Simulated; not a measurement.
# SPr, PBE: a self-consistent calculation at fixed positions

Program: an electronic-structure code (development build), plane waves with its own PAW datasets. The cell is a known structure type with other elements put in, then strained and with its atoms displaced. It was generated, and needn't be a real material.

## Input

Lengths are in Å, energies in eV and positions fractional. Keys for the starting density, mixing and convergence are left out.

```yaml
crystal:
  lattice:
    - [-0.033351, 2.81312, 2.774268]
    - [2.708695, 0.00201, 2.738907]
    - [2.776221, 2.845285, -0.065516]
  atoms:
    - { symbol: S, position: [0.997134, 0.995882, 0.985065] }
    - { symbol: Pr, position: [0.539703, 0.478447, 0.478804] }
kpoints:
  mp_grid: { grid: [6, 6, 6], shift: [0.5, 0.0, 0.0] }
magnetization:
  spin_polarized: false
scf:
  occupations: { method: fermi_dirac }
  lower_state_search: "off"
hamiltonian:
  pseudopotentials: { kind: paw }
  xc: pbe
basis:
  ecutwfc: 420
```

## Result

- Free energy: -7840.3176 eV per cell, -3920.1588 eV per atom (its zero depends on the PAW datasets)
- Energy extrapolated to zero smearing: -7840.1350 eV per cell
- Valence electrons: 19
- k-points at the start of the run: 108
- Spin: not polarised

Electrons near each atom are the smooth valence density's integral over a sphere (radii in Å: S 1.32, Pr 1.40). The spheres may overlap, only waves up to 11 Å⁻¹ are summed, and the values aren't ionic charges.

| Atom | Electrons |
|---|---|
| S 1 | 5.54 |
| Pr 2 | 10.55 |

Long-wave Fourier components of the smooth valence density, as its integral over the cell times exp(-iG·r), in electrons:

| h k l | d, Å | Re | Im |
|---|---|---|---|
| 0 0 1 | 3.288 | -3.22 | -0.56 |
| 1 0 0 | 3.238 | -3.02 | 1.61 |
| 1 1 1 | 3.185 | -3.19 | 0.29 |
| 0 1 0 | 3.182 | -3.10 | -0.75 |
| 1 0 1 | 2.828 | 7.47 | -0.33 |
| 1 1 0 | 2.788 | 7.28 | -0.47 |
| 0 1 1 | 2.758 | 6.96 | 1.57 |
| 1 0 -1 | 1.997 | 3.02 | -0.94 |
| 0 1 -1 | 1.996 | 3.19 | -0.05 |
| 1 1 2 | 1.986 | 3.09 | 0.54 |
| 2 1 1 | 1.975 | 3.01 | -0.40 |
| 1 -1 0 | 1.963 | 2.84 | -0.85 |
| 1 2 1 | 1.926 | 2.76 | 0.43 |
| 1 0 2 | 1.716 | -1.10 | 0.02 |

This state isn't known to be the ground state.
